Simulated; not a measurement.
# Ru2I6, a composed functional: a self-consistent calculation at fixed positions

Program: an electronic-structure code (development build), plane waves with its own PAW datasets. The cell is a known structure type with other elements put in, then strained and with its atoms displaced. It was generated, and needn't be a real material.

## Input

Lengths are in Å, energies in eV and positions fractional. Keys for the starting density, mixing and convergence are left out.

```yaml
crystal:
  lattice:
    - [3.490197, 6.340138, 0.007873]
    - [-3.728884, 6.477944, 0.031679]
    - [-3.672114, 2.227109, 6.712893]
  atoms:
    - { symbol: Ru, position: [0.358328, 0.323933, 0.997897] }
    - { symbol: Ru, position: [0.6675, 0.726115, 0.926714] }
    - { symbol: I, position: [0.435935, 0.483448, 0.228614] }
    - { symbol: I, position: [0.051433, 0.203339, 0.249993] }
    - { symbol: I, position: [0.741212, 0.824546, 0.217215] }
    - { symbol: I, position: [0.548181, 0.522398, 0.802168] }
    - { symbol: I, position: [0.939178, 0.809338, 0.789458] }
    - { symbol: I, position: [0.227299, 0.176627, 0.767888] }
kpoints:
  mp_grid: { grid: [2, 2, 2], shift: [0, 0, 0] }
magnetization:
  spin_polarized: false
scf:
  occupations: { method: fermi_dirac }
hamiltonian:
  pseudopotentials: { kind: paw }
  xc:
    exchange: pbe
    correlation: pbe
    exx: { coeff: 0.172, omega: 0.279 }
basis:
  ecutwfc: 420
```

## Result

The hybrid ran on the mesh above. Its free energy and density were then corrected to a 3×4×3 mesh, by adding the change that a PBE run showed between the two meshes.

- Free energy: -56854.7342 eV per cell, -7106.8418 eV per atom (its zero depends on the PAW datasets)
- Valence electrons: 134
- k-points at the start of the run: 8
- Spin: not polarised

Electrons near each atom are the smooth valence density's integral over a sphere (radii in Å: Ru 1.40, I 1.40). The spheres may overlap, only waves up to 11 Å⁻¹ are summed, and the values aren't ionic charges.

| Atom | Electrons |
|---|---|
| Ru 1 | 14.84 |
| Ru 2 | 14.93 |
| I 3 | 15.01 |
| I 4 | 14.99 |
| I 5 | 15.01 |
| I 6 | 15.13 |
| I 7 | 15.11 |
| I 8 | 15.02 |

Long-wave Fourier components of the smooth valence density, as the integral over the cell of the density times exp(-iG·r), in electrons:

| h k l | d, Å | Re | Im |
|---|---|---|---|
| 0 0 1 | 6.694 | 42.3 | 5.43 |
| 0 1 1 | 6.105 | -22.1 | 5.58 |
| 1 1 0 | 6.092 | -16.7 | 2.42 |
| 1 0 0 | 5.909 | -14.2 | 0.70 |
| 1 1 1 | 5.415 | -11.4 | 3.84 |
| 0 1 0 | 5.370 | -14.1 | 1.18 |
| 1 0 -1 | 5.274 | -20.6 | 4.13 |
| 0 1 2 | 3.965 | -11.7 | -5.82 |
| 1 1 -1 | 3.940 | -12.9 | 9.72 |
| 1 0 1 | 3.894 | -11.7 | 1.95 |
| 1 2 1 | 3.737 | -21.2 | -2.67 |
| 2 1 0 | 3.616 | -14.9 | -10.8 |
| 1 -1 -1 | 3.608 | 0.16 | -6.97 |
| 1 1 2 | 3.412 | -0.75 | 6.42 |

This state isn't known to be the ground state.
